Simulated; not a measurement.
# PdHgCl6Cs2, r2SCAN with spin-orbit coupling: a self-consistent calculation at fixed positions

Program: an electronic-structure code (development build), plane waves with its own PAW datasets. The cell is strained, with displaced atoms. It was generated, and needn't be a real material.

## Input

Lengths are in Å, energies in eV and positions fractional. Keys for the starting density, mixing and convergence are left out.

```yaml
crystal:
  lattice:
    - [-0.048152, 7.627594, 0.051257]
    - [7.615921, -0.048152, 0.091194]
    - [3.71717, 3.752223, -5.613036]
  atoms:
    - { symbol: Pd, position: [0.021922, 0.987456, 0.989821] }
    - { symbol: Hg, position: [0.499537, 0.487055, 0.016209] }
    - { symbol: Cl, position: [0.287027, 0.279661, 0.411192] }
    - { symbol: Cl, position: [0.723713, 0.709377, 0.581907] }
    - { symbol: Cs, position: [0.745533, 0.263216, 0.499704] }
    - { symbol: Cs, position: [0.238146, 0.757819, 0.507942] }
    - { symbol: Cl, position: [0.237334, 0.211373, 0.997078] }
    - { symbol: Cl, position: [0.220304, 0.797801, 0.003512] }
    - { symbol: Cl, position: [0.790904, 0.794311, 0.999833] }
    - { symbol: Cl, position: [0.770122, 0.217242, 0.005231] }
kpoints:
  mp_grid: { grid: [3, 3, 3], shift: [0.0, 0.0, 0.0] }
magnetization:
  noncollinear: true
  spin_orbit: true
scf:
  occupations: { method: fermi_dirac, width: 0.0104 }
hamiltonian:
  pseudopotentials: { kind: paw_fr }
  xc: r2scan
basis:
  ecutwfc: 500
```

## Result

- Free energy: -38639.9233 eV per cell, -3863.9923 eV per atom (its zero depends on the PAW datasets)
- Energy extrapolated to zero smearing: -38639.9233 eV per cell
- Valence electrons: 98
- k-points at the start of the run: 14
- Spin: spinor wavefunctions, with every site's spin moment under 0.01 μB

Electrons near each atom are the smooth valence density's integral over a sphere (radii in Å: Pd 1.40, Hg 1.40, Cl 1.28, Cs 1.40). The spheres may overlap, only waves up to 11 Å⁻¹ are summed, and the values aren't ionic charges.

| Atom | Electrons |
|---|---|
| Pd 1 | 17.45 |
| Hg 2 | 18.53 |
| Cl 3 | 6.27 |
| Cl 4 | 6.17 |
| Cs 5 | 6.66 |
| Cs 6 | 6.66 |
| Cl 7 | 6.22 |
| Cl 8 | 6.37 |
| Cl 9 | 6.28 |
| Cl 10 | 6.18 |

Long-wave Fourier components of the smooth valence density, as its integral over the cell times exp(-iG·r), in electrons:

| h k l | d, Å | Re | Im |
|---|---|---|---|
| 0 1 0 | 6.396 | 1.77 | -0.48 |
| 1 0 0 | 6.373 | 0.16 | -2.21 |
| 1 0 1 | 6.294 | -1.37 | 0.44 |
| 0 1 1 | 6.257 | 0.63 | 2.08 |
| 0 0 1 | 5.683 | 33.5 | -0.84 |
| 1 -1 0 | 5.423 | 32.1 | -8.50 |
| 1 1 1 | 5.354 | 32.4 | 1.01 |
| 1 1 0 | 3.949 | 29.8 | 1.08 |
| 1 -1 1 | 3.938 | 29.9 | -4.55 |
| 1 -1 -1 | 3.909 | 29.3 | -3.11 |
| 1 1 2 | 3.847 | 30.4 | -1.62 |
| 2 0 1 | 3.813 | 28.1 | -2.80 |
| 0 2 1 | 3.807 | 29.4 | 4.49 |
| 0 1 -1 | 3.425 | 9.41 | -2.38 |

This state isn't known to be the ground state.
